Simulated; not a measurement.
# ReO3, PBE: a self-consistent calculation at fixed positions

Program: an electronic-structure code (development build), plane waves with its own PAW datasets. The cell is disordered. It was generated, and needn't be a real material.

## Input

Lengths are in Å, energies in eV and positions fractional. Keys for the starting density, mixing and convergence are left out.

```yaml
crystal:
  lattice:
    - [4.085767, 0.068794, 0.778077]
    - [-0.167861, 3.902849, -0.85113]
    - [-0.672526, -0.239691, 3.679215]
  atoms:
    - { symbol: Re, position: [0.841629, 0.07943, 0.652461] }
    - { symbol: O, position: [0.563667, 0.482106, 0.239956] }
    - { symbol: O, position: [0.296046, 0.019666, 0.135046] }
    - { symbol: O, position: [0.394169, 0.565673, 0.763305] }
kpoints:
  mp_grid: { grid: [4, 5, 5], shift: [0.5, 0.5, 0.0] }
magnetization:
  spin_polarized: false
scf:
  occupations: { method: fermi_dirac }
  lower_state_search: "off"
hamiltonian:
  pseudopotentials: { kind: paw }
  xc: pbe
basis:
  ecutwfc: 420
```

## Result

- Free energy: -12554.3241 eV per cell, -3138.5810 eV per atom (its zero depends on the PAW datasets)
- Energy extrapolated to zero smearing: -12554.2095 eV per cell
- Valence electrons: 33
- k-points at the start of the run: 50
- Spin: not polarised

Electrons near each atom are the smooth valence density's integral over a sphere (radii in Å: Re 1.40, O 0.95). The spheres may overlap, only waves up to 11 Å⁻¹ are summed, and the values aren't ionic charges.

| Atom | Electrons |
|---|---|
| Re 1 | 12.64 |
| O 2 | 5.22 |
| O 3 | 5.24 |
| O 4 | 5.21 |

Long-wave Fourier components of the smooth valence density, as the integral over the cell of the density times exp(-iG·r), in electrons:

| h k l | d, Å | Re | Im |
|---|---|---|---|
| 1 0 0 | 4.151 | -4.33 | 2.75 |
| 0 1 0 | 3.848 | 4.23 | -3.94 |
| 0 0 1 | 3.615 | -1.60 | 4.11 |
| 0 1 -1 | 3.070 | -2.49 | -0.98 |
| 1 -1 0 | 2.919 | 5.58 | 5.28 |
| 1 0 -1 | 2.741 | 0.33 | -10.8 |
| 1 1 0 | 2.734 | 12.5 | -0.42 |
| 1 0 1 | 2.711 | -7.29 | -1.54 |
| 1 -1 1 | 2.520 | -13.5 | -6.66 |
| 1 1 -1 | 2.419 | 3.24 | -9.45 |
| 0 1 1 | 2.344 | -0.93 | 3.38 |
| 1 -1 -1 | 2.083 | 10.2 | -4.30 |
| 2 0 0 | 2.075 | -1.86 | 6.94 |
| 1 1 1 | 2.001 | -8.07 | 1.24 |

This state isn't known to be the ground state.
